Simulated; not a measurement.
# KF3Co, a composed functional: a self-consistent calculation at fixed positions

Program: an electronic-structure code (development build), plane waves with its own PAW datasets. The cell matches entry 2310428 of the Crystallography Open Database, at 0.976 times its volume per atom.

## Input

Lengths are in Å, energies in eV and positions fractional. Keys for the starting density, mixing and convergence are left out.

```yaml
crystal:
  lattice:
    - [4.038421, 0.0, 0.0]
    - [0.0, 4.038421, 0.0]
    - [0.0, 0.0, 4.038421]
  atoms:
    - { symbol: K, position: [0.0, 0.0, 0.0] }
    - { symbol: F, position: [0.0, 0.5, 0.5] }
    - { symbol: F, position: [0.5, 0.0, 0.5] }
    - { symbol: F, position: [0.5, 0.5, 0.0] }
    - { symbol: Co, position: [0.5, 0.5, 0.5], spin: 3.0 }
kpoints:
  mp_grid: { grid: [5, 5, 5], shift: [0, 0, 0] }
magnetization:
  spin_polarized: true
scf:
  occupations: { method: fermi_dirac, width: 0.0793 }
hamiltonian:
  pseudopotentials: { kind: paw }
  xc:
    exchange: pbe
    correlation: pbe
    exx: { coeff: 0.391, omega: 0.236 }
basis:
  ecutwfc: 420
```

## Result

- Free energy: -9092.6321 eV per cell, -1818.5264 eV per atom (its zero depends on the PAW datasets)
- Energy extrapolated to zero smearing: -9092.6321 eV per cell
- Valence electrons: 47
- k-points at the start of the run: 10
- Spin: collinear
- Total spin moment of the cell: about 3.0 μB

Electrons near each atom are the smooth valence density's integral over a sphere (radii in Å: K 1.40, F 0.96, Co 1.39). The spheres may overlap, only waves up to 11 Å⁻¹ are summed, and the values aren't ionic charges. The spin moments are the program's own, from other spheres that don't overlap.

| Atom | Electrons | Spin moment, μB |
|---|---|---|
| K 1 | 7.78 | 0.00 |
| F 2 | 6.81 | 0.05 |
| F 3 | 6.81 | 0.05 |
| F 4 | 6.81 | 0.05 |
| Co 5 | 16.45 | 2.69 |

Long-wave Fourier components of the smooth valence density, as its integral over the cell times exp(-iG·r), in electrons:

| h k l | d, Å | Re | Im |
|---|---|---|---|
| 0 0 1 | 4.038 | -13.9 | 0.00 |
| 0 1 0 | 4.038 | -13.9 | 0.00 |
| 1 0 0 | 4.038 | -13.9 | 0.00 |
| 0 1 1 | 2.856 | 11.5 | 0.00 |
| 0 1 -1 | 2.856 | 11.6 | 0.00 |
| 1 0 1 | 2.856 | 11.6 | 0.00 |
| 1 0 -1 | 2.856 | 11.5 | 0.00 |
| 1 1 0 | 2.856 | 11.5 | 0.00 |
| 1 -1 0 | 2.856 | 11.6 | 0.00 |
| 1 1 1 | 2.332 | 7.04 | 0.00 |
| 1 1 -1 | 2.332 | 7.04 | 0.00 |
| 1 -1 1 | 2.332 | 6.99 | 0.00 |
| 1 -1 -1 | 2.332 | 7.04 | 0.00 |
| 0 0 2 | 2.019 | 24.9 | 0.00 |

This state isn't known to be the ground state.
